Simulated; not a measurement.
# Pb2Au2GeSi, r2SCAN with spin-orbit coupling: a self-consistent calculation at fixed positions

Program: an electronic-structure code (development build), plane waves with its own PAW datasets. The cell is a crystal's, with a point defect. It was generated, and needn't be a real material.

## Input

Lengths are in Å, energies in eV and positions fractional. Keys for the starting density, mixing and convergence are left out.

```yaml
crystal:
  lattice:
    - [4.580297, -0.111314, 0.049661]
    - [-2.386549, 4.032669, -0.010791]
    - [0.08021, 0.026183, 7.045583]
  atoms:
    - { symbol: Pb, position: [0.987973, 0.967704, 0.488034] }
    - { symbol: Au, position: [0.634644, 0.313558, 0.205812] }
    - { symbol: Au, position: [0.657554, 0.309031, 0.780167] }
    - { symbol: Pb, position: [0.01204, 0.00893, 0.988787] }
    - { symbol: Ge, position: [0.305453, 0.663303, 0.311982] }
    - { symbol: Si, position: [0.332084, 0.654286, 0.705006] }
kpoints:
  mp_grid: { grid: [5, 5, 3], shift: [0.0, 0.0, 0.0] }
magnetization:
  noncollinear: true
  spin_orbit: true
scf:
  occupations: { method: cold, width: 0.0936 }
hamiltonian:
  pseudopotentials: { kind: paw_fr }
  xc: r2scan
basis:
  ecutwfc: 500
```

## Result

- Free energy: -54989.6976 eV per cell, -9164.9496 eV per atom (its zero depends on the PAW datasets)
- Energy extrapolated to zero smearing: -54989.6991 eV per cell
- Valence electrons: 84
- k-points at the start of the run: 38
- Spin: spinor wavefunctions, with every site's spin moment under 0.01 μB

Electrons near each atom are the smooth valence density's integral over a sphere (radii in Å: Pb 1.40, Au 1.40, Ge 1.40, Si 1.40). The spheres may overlap, only waves up to 11 Å⁻¹ are summed, and the values aren't ionic charges.

| Atom | Electrons |
|---|---|
| Pb 1 | 12.07 |
| Au 2 | 17.88 |
| Au 3 | 17.89 |
| Pb 4 | 12.02 |
| Ge 5 | 12.87 |
| Si 6 | 3.11 |

Long-wave Fourier components of the smooth valence density, as its integral over the cell times exp(-iG·r), in electrons:

| h k l | d, Å | Re | Im |
|---|---|---|---|
| 0 0 1 | 7.044 | 2.21 | -8.59 |
| 1 -1 0 | 4.051 | -3.31 | -15.7 |
| 0 1 0 | 3.973 | 1.24 | -14.1 |
| 1 0 0 | 3.884 | -3.11 | 10.5 |
| 1 -1 1 | 3.536 | 5.01 | -4.55 |
| 0 0 2 | 3.522 | -15.2 | 6.96 |
| 1 -1 -1 | 3.488 | -5.53 | -11.2 |
| 0 1 1 | 3.473 | 7.79 | -7.15 |
| 0 1 -1 | 3.449 | -7.43 | -15.9 |
| 1 0 1 | 3.435 | -11.2 | 11.4 |
| 1 0 -1 | 3.369 | 6.85 | 3.61 |
| 1 -1 2 | 2.679 | 20.5 | 7.75 |
| 0 1 2 | 2.646 | 16.5 | 11.7 |
| 1 0 2 | 2.640 | 32.8 | -6.71 |

This state isn't known to be the ground state.
